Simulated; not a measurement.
# Al4Cu2Mg2, PBE: a self-consistent calculation at fixed positions

Program: an electronic-structure code (development build), plane waves with its own PAW datasets. The cell is strained, with displaced atoms. It was generated, and needn't be a real material.

## Input

Lengths are in Å, energies in eV and positions fractional. Keys for the starting density, mixing and convergence are left out.

```yaml
crystal:
  lattice:
    - [4.032203, 0.015321, -0.029354]
    - [1.99841, -4.619468, -0.012065]
    - [0.052124, 0.004016, -7.120612]
  atoms:
    - { symbol: Al, position: [0.324966, 0.31958, 0.915682] }
    - { symbol: Al, position: [0.681875, 0.737893, 0.426374] }
    - { symbol: Al, position: [0.487957, 0.782613, 0.08634] }
    - { symbol: Al, position: [0.316483, 0.296849, 0.53698] }
    - { symbol: Cu, position: [0.716796, 0.442756, 0.707074] }
    - { symbol: Cu, position: [0.18363, 0.647658, 0.249988] }
    - { symbol: Mg, position: [0.144899, 0.76723, 0.702376] }
    - { symbol: Mg, position: [0.962029, 0.096939, 0.261207] }
kpoints:
  mp_grid: { grid: [5, 4, 3], shift: [0.5, 0.5, 0.0] }
magnetization:
  spin_polarized: false
scf:
  occupations: { method: fermi_dirac }
  lower_state_search: "off"
hamiltonian:
  pseudopotentials: { kind: paw }
  xc: pbe
basis:
  ecutwfc: 420
```

## Result

- Free energy: -19245.0983 eV per cell, -2405.6373 eV per atom (its zero depends on the PAW datasets)
- Energy extrapolated to zero smearing: -19245.0573 eV per cell
- Valence electrons: 70
- k-points at the start of the run: 30
- Spin: not polarised

Electrons near each atom are the smooth valence density's integral over a sphere (radii in Å: Al 1.40, Cu 1.40, Mg 1.40). The spheres may overlap, only waves up to 11 Å⁻¹ are summed, and the values aren't ionic charges.

| Atom | Electrons |
|---|---|
| Al 1 | 2.08 |
| Al 2 | 2.47 |
| Al 3 | 2.60 |
| Al 4 | 2.33 |
| Cu 5 | 18.91 |
| Cu 6 | 19.19 |
| Mg 7 | 9.25 |
| Mg 8 | 9.41 |

Long-wave Fourier components of the smooth valence density, as the integral over the cell of the density times exp(-iG·r), in electrons:

| h k l | d, Å | Re | Im |
|---|---|---|---|
| 0 0 1 | 7.120 | -8.52 | -1.55 |
| 0 1 0 | 4.627 | -19.0 | 11.3 |
| 0 1 -1 | 3.882 | -4.75 | 10.6 |
| 0 1 1 | 3.878 | 11.8 | -11.4 |
| 1 0 0 | 3.707 | 13.0 | -4.34 |
| 1 1 0 | 3.686 | 27.6 | 1.70 |
| 0 0 2 | 3.560 | -40.6 | -11.0 |
| 1 0 1 | 3.307 | -21.5 | -14.7 |
| 1 1 1 | 3.291 | 14.4 | 1.73 |
| 1 0 -1 | 3.269 | 18.8 | 8.84 |
| 1 1 -1 | 3.256 | -22.0 | 2.61 |
| 0 1 -2 | 2.823 | 11.4 | -16.0 |
| 0 1 2 | 2.820 | 15.5 | -1.94 |
| 1 0 2 | 2.586 | -9.49 | 3.86 |

This state isn't known to be the ground state.
